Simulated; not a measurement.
# Tl4Hf2S6, PBE: a self-consistent calculation at fixed positions

Program: an electronic-structure code (development build), plane waves with its own PAW datasets. The cell is a known structure type with other elements put in, at an estimated volume. It was generated, and needn't be a real material.

## Input

Lengths are in Å, energies in eV and positions fractional. Keys for the starting density, mixing and convergence are left out.

```yaml
crystal:
  lattice:
    - [7.811149, 0.0, 0.0]
    - [0.0, 3.717825, 0.0]
    - [-1.31669, 0.0, 10.08971]
  atoms:
    - { symbol: Tl, position: [0.06445, 0.25, 0.65805] }
    - { symbol: Tl, position: [0.93555, 0.75, 0.34195] }
    - { symbol: Tl, position: [0.74973, 0.25, 0.00293] }
    - { symbol: Tl, position: [0.25027, 0.75, 0.99707] }
    - { symbol: Hf, position: [0.4096, 0.25, 0.33423] }
    - { symbol: Hf, position: [0.5904, 0.75, 0.66577] }
    - { symbol: S, position: [0.13036, 0.25, 0.19044] }
    - { symbol: S, position: [0.86964, 0.75, 0.80956] }
    - { symbol: S, position: [0.45271, 0.25, 0.78917] }
    - { symbol: S, position: [0.54729, 0.75, 0.21083] }
    - { symbol: S, position: [0.69076, 0.25, 0.51355] }
    - { symbol: S, position: [0.30924, 0.75, 0.48645] }
kpoints:
  mp_grid: { grid: [3, 5, 2], shift: [0.5, 0.0, 0.0] }
magnetization:
  spin_polarized: false
scf:
  occupations: { method: fermi_dirac }
  lower_state_search: "off"
hamiltonian:
  pseudopotentials: { kind: paw }
  xc: pbe
basis:
  ecutwfc: 420
```

## Result

- Free energy: -82643.5353 eV per cell, -6886.9613 eV per atom (its zero depends on the PAW datasets)
- Energy extrapolated to zero smearing: -82643.5336 eV per cell
- Valence electrons: 140
- k-points at the start of the run: 12
- Spin: not polarised

Electrons near each atom are the smooth valence density's integral over a sphere (radii in Å: Tl 1.40, Hf 1.40, S 1.32). The spheres may overlap, only waves up to 11 Å⁻¹ are summed, and the values aren't ionic charges.

| Atom | Electrons |
|---|---|
| Tl 1 | 11.18 |
| Tl 2 | 11.18 |
| Tl 3 | 11.19 |
| Tl 4 | 11.19 |
| Hf 5 | 23.92 |
| Hf 6 | 23.92 |
| S 7 | 5.35 |
| S 8 | 5.35 |
| S 9 | 5.38 |
| S 10 | 5.38 |
| S 11 | 5.43 |
| S 12 | 5.43 |

Long-wave Fourier components of the smooth valence density, as its integral over the cell times exp(-iG·r), in electrons:

| h k l | d, Å | Re | Im |
|---|---|---|---|
| 0 0 1 | 10.090 | -18.4 | 0.00 |
| 1 0 0 | 7.745 | -26.1 | 0.00 |
| 1 0 -1 | 6.568 | 31.5 | 0.00 |
| 1 0 1 | 5.793 | -6.06 | 0.00 |
| 0 0 2 | 5.045 | -15.3 | 0.00 |
| 1 0 -2 | 4.502 | -1.69 | 0.00 |
| 1 0 2 | 3.997 | 21.6 | 0.00 |
| 2 0 0 | 3.873 | 11.5 | 0.00 |
| 2 0 -1 | 3.783 | -55.9 | 0.00 |
| 0 1 1 | 3.489 | -18.7 | 0.00 |
| 0 1 -1 | 3.489 | 18.7 | 0.00 |
| 2 0 1 | 3.469 | 5.85 | 0.00 |
| 0 0 3 | 3.363 | 51.6 | 0.00 |
| 1 1 0 | 3.352 | -11.1 | 0.00 |

This state isn't known to be the ground state.
